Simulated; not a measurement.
# Sn4Ca2Be4, BLYP: a self-consistent calculation at fixed positions

Program: an electronic-structure code (development build), plane waves with its own PAW datasets. The cell is a known structure type with other elements put in, then strained and with its atoms displaced. It was generated, and needn't be a real material.

## Input

Lengths are in Å, energies in eV and positions fractional. Keys for the starting density, mixing and convergence are left out.

```yaml
crystal:
  lattice:
    - [4.195105, 0.088652, -0.014827]
    - [0.088652, 4.268071, 0.056939]
    - [-0.036589, 0.140506, 10.353848]
  atoms:
    - { symbol: Sn, position: [0.239799, 0.233604, 0.371736] }
    - { symbol: Sn, position: [0.754682, 0.733663, 0.635532] }
    - { symbol: Ca, position: [0.243381, 0.24247, 0.751744] }
    - { symbol: Ca, position: [0.73808, 0.772335, 0.255874] }
    - { symbol: Be, position: [0.24043, 0.276196, 0.105296] }
    - { symbol: Be, position: [0.732905, 0.737061, 0.900771] }
    - { symbol: Sn, position: [0.752798, 0.249306, 0.997731] }
    - { symbol: Sn, position: [0.226788, 0.721164, 0.995582] }
    - { symbol: Be, position: [0.717276, 0.230123, 0.487337] }
    - { symbol: Be, position: [0.256342, 0.743122, 0.506142] }
kpoints:
  mp_grid: { grid: [4, 4, 2], shift: [0.5, 0.0, 0.0] }
magnetization:
  spin_polarized: false
scf:
  occupations: { method: fermi_dirac }
  lower_state_search: "off"
hamiltonian:
  pseudopotentials: { kind: paw }
  xc: blyp
basis:
  ecutwfc: 420
```

## Result

- Free energy: -28177.3085 eV per cell, -2817.7309 eV per atom (its zero depends on the PAW datasets)
- Energy extrapolated to zero smearing: -28177.2710 eV per cell
- Valence electrons: 84
- k-points at the start of the run: 16
- Spin: not polarised

Electrons near each atom are the smooth valence density's integral over a sphere (radii in Å: Sn 1.40, Ca 1.40, Be 1.31). The spheres may overlap, only waves up to 11 Å⁻¹ are summed, and the values aren't ionic charges.

| Atom | Electrons |
|---|---|
| Sn 1 | 12.57 |
| Sn 2 | 12.51 |
| Ca 3 | 8.49 |
| Ca 4 | 8.47 |
| Be 5 | 2.21 |
| Be 6 | 2.28 |
| Sn 7 | 12.72 |
| Sn 8 | 12.75 |
| Be 9 | 1.84 |
| Be 10 | 1.81 |

Long-wave Fourier components of the smooth valence density, as its integral over the cell times exp(-iG·r), in electrons:

| h k l | d, Å | Re | Im |
|---|---|---|---|
| 0 0 1 | 10.351 | 7.61 | 0.85 |
| 0 0 2 | 5.175 | 8.47 | 1.88 |
| 0 1 0 | 4.264 | -0.68 | -0.22 |
| 1 0 0 | 4.192 | 2.10 | 0.08 |
| 0 1 1 | 3.981 | -4.91 | -2.32 |
| 0 1 -1 | 3.905 | 0.65 | 2.04 |
| 1 0 -1 | 3.896 | 3.39 | -0.35 |
| 1 0 1 | 3.875 | -0.98 | 0.64 |
| 0 0 3 | 3.450 | 31.2 | 0.05 |
| 0 1 2 | 3.336 | 13.2 | 1.11 |
| 1 0 -2 | 3.270 | -14.4 | -0.83 |
| 0 1 -2 | 3.248 | -18.2 | -2.68 |
| 1 0 2 | 3.245 | 17.1 | -0.43 |
| 1 1 0 | 3.054 | -11.6 | 0.64 |

This state isn't known to be the ground state.
